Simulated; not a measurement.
# YbCH6N, PBEsol: a self-consistent calculation at fixed positions

Program: an electronic-structure code (development build), plane waves with its own PAW datasets. The system is an isolated atom, molecule or cluster in a periodic box.

## Input

Lengths are in Å, energies in eV and positions fractional. Keys for the starting density, mixing and convergence are left out.

```yaml
crystal:
  lattice:
    - [14.08354, 0.0, 0.0]
    - [0.0, 16.760033, 0.0]
    - [0.0, 0.0, 12.400582]
  atoms:
    - { symbol: Yb, position: [0.50759793, 0.504602608, 0.488248326], spin: 1 }
    - { symbol: C, position: [0.456144054, 0.646095043, 0.487045652] }
    - { symbol: H, position: [0.380368941, 0.648383288, 0.457793025] }
    - { symbol: H, position: [0.461197225, 0.670663294, 0.568008886] }
    - { symbol: H, position: [0.500412382, 0.680374061, 0.431991114] }
    - { symbol: "N", position: [0.561316677, 0.359319495, 0.49162854] }
    - { symbol: H, position: [0.51027254, 0.319625939, 0.466608422] }
    - { symbol: H, position: [0.619631059, 0.34855747, 0.43810467] }
    - { symbol: H, position: [0.580360864, 0.341676672, 0.566905419] }
kpoints:
  mp_grid: { grid: [1, 1, 1], shift: [0.0, 0.0, 0.0] }
magnetization:
  spin_polarized: true
scf:
  occupations: { method: fermi_dirac }
hamiltonian:
  pseudopotentials: { kind: paw }
  xc: pbesol
basis:
  ecutwfc: 420
```

## Result

- Free energy: -14395.2126 eV per cell, -1599.4681 eV per atom (its zero depends on the PAW datasets)
- Energy extrapolated to zero smearing: -14395.1486 eV per cell
- Valence electrons: 39
- k-points at the start of the run: 1
- Spin: collinear
- Total spin moment of the cell: about 0.8 μB

Electrons near each atom are the smooth valence density's integral over a sphere (radii in Å: Yb 1.40, C 1.06, H 0.66, N 1.02). The spheres may overlap, only waves up to 11 Å⁻¹ are summed, and the values aren't ionic charges. The spin moments are the program's own, from other spheres that don't overlap.

| Atom | Electrons | Spin moment, μB |
|---|---|---|
| Yb 1 | 22.00 | 0.10 |
| C 2 | 4.32 | 0.02 |
| H 3 | 0.82 | 0.00 |
| H 4 | 0.86 | 0.00 |
| H 5 | 0.86 | 0.00 |
| N 6 | 5.41 | 0.00 |
| H 7 | 0.93 | 0.00 |
| H 8 | 0.85 | 0.00 |
| H 9 | 0.95 | 0.00 |

Long-wave Fourier components of the smooth valence density, as its integral over the cell times exp(-iG·r), in electrons:

| h k l | d, Å | Re | Im |
|---|---|---|---|
| 0 1 0 | 16.760 | -32.1 | 0.37 |
| 1 0 0 | 14.084 | -36.9 | 2.05 |
| 0 0 1 | 12.401 | -37.4 | -2.72 |
| 1 1 0 | 10.782 | 34.6 | -2.25 |
| 1 -1 0 | 10.782 | 26.7 | -1.16 |
| 0 1 1 | 9.969 | 31.1 | 1.96 |
| 0 1 -1 | 9.969 | 30.7 | -2.53 |
| 1 0 1 | 9.307 | 35.5 | 0.57 |
| 1 0 -1 | 9.307 | 35.4 | -4.50 |
| 0 2 0 | 8.380 | 17.9 | -0.49 |
| 1 1 1 | 8.137 | -33.5 | -0.28 |
| 1 1 -1 | 8.137 | -33.0 | 4.45 |
| 1 -1 1 | 8.137 | -25.8 | -0.69 |
| 1 -1 -1 | 8.137 | -26.0 | 3.07 |

This state isn't known to be the ground state.
